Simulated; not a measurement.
# O3CNH5, PBE: a self-consistent calculation at fixed positions

Program: an electronic-structure code (development build), plane waves with its own PAW datasets. The system is an isolated atom, molecule or cluster in a periodic box.

## Input

Lengths are in Å, energies in eV and positions fractional. Keys for the starting density, mixing and convergence are left out.

```yaml
crystal:
  lattice:
    - [11.265246, 0.0, 0.0]
    - [0.0, 10.317802, 0.0]
    - [0.0, 0.0, 11.114765]
  atoms:
    - { symbol: O, position: [0.529347133, 0.42019985, 0.48525865] }
    - { symbol: C, position: [0.557099957, 0.463193931, 0.605796102] }
    - { symbol: O, position: [0.660470497, 0.554214334, 0.605631986] }
    - { symbol: "N", position: [0.477329623, 0.518837779, 0.432172384] }
    - { symbol: O, position: [0.356243276, 0.506007052, 0.445234129] }
    - { symbol: H, position: [0.592403224, 0.370707173, 0.655873664] }
    - { symbol: H, position: [0.490341975, 0.513903763, 0.64442382] }
    - { symbol: H, position: [0.636318886, 0.629292827, 0.564049437] }
    - { symbol: H, position: [0.499108624, 0.516236399, 0.344126336] }
    - { symbol: H, position: [0.339529503, 0.434069751, 0.394641134] }
kpoints:
  mp_grid: { grid: [1, 1, 1], shift: [0.0, 0.0, 0.0] }
magnetization:
  spin_polarized: false
scf:
  occupations: { method: fermi_dirac, width: 0.0481 }
  lower_state_search: "off"
hamiltonian:
  pseudopotentials: { kind: paw }
  xc: pbe
basis:
  ecutwfc: 420
```

## Result

- Free energy: -2411.8862 eV per cell, -241.1886 eV per atom (its zero depends on the PAW datasets)
- Energy extrapolated to zero smearing: -2411.8862 eV per cell
- Valence electrons: 32
- k-points at the start of the run: 1
- Spin: not polarised

Electrons near each atom are the smooth valence density's integral over a sphere (radii in Å: O 0.95, C 1.06, N 1.02, H 0.66). The spheres may overlap, only waves up to 11 Å⁻¹ are summed, and the values aren't ionic charges.

| Atom | Electrons |
|---|---|
| O 1 | 6.07 |
| C 2 | 4.70 |
| O 3 | 5.91 |
| N 4 | 5.90 |
| O 5 | 6.01 |
| H 6 | 0.79 |
| H 7 | 0.99 |
| H 8 | 1.12 |
| H 9 | 0.99 |
| H 10 | 1.11 |

Long-wave Fourier components of the smooth valence density, as its integral over the cell times exp(-iG·r), in electrons:

| h k l | d, Å | Re | Im |
|---|---|---|---|
| 1 0 0 | 11.265 | -24.6 | 2.54 |
| 0 0 1 | 11.115 | -26.8 | 2.14 |
| 0 1 0 | 10.318 | -29.0 | -1.04 |
| 1 0 1 | 7.912 | 14.1 | -2.25 |
| 1 0 -1 | 7.912 | 27.3 | -0.36 |
| 1 1 0 | 7.609 | 21.4 | 0.16 |
| 1 -1 0 | 7.609 | 23.2 | -3.66 |
| 0 1 1 | 7.562 | 23.8 | -0.49 |
| 0 1 -1 | 7.562 | 24.9 | 2.71 |
| 1 1 1 | 6.279 | -12.1 | -1.27 |
| 1 1 -1 | 6.279 | -24.0 | -0.92 |
| 1 -1 1 | 6.279 | -13.4 | 3.90 |
| 1 -1 -1 | 6.279 | -25.5 | 1.13 |
| 2 0 0 | 5.633 | 9.54 | -3.29 |

This state isn't known to be the ground state.
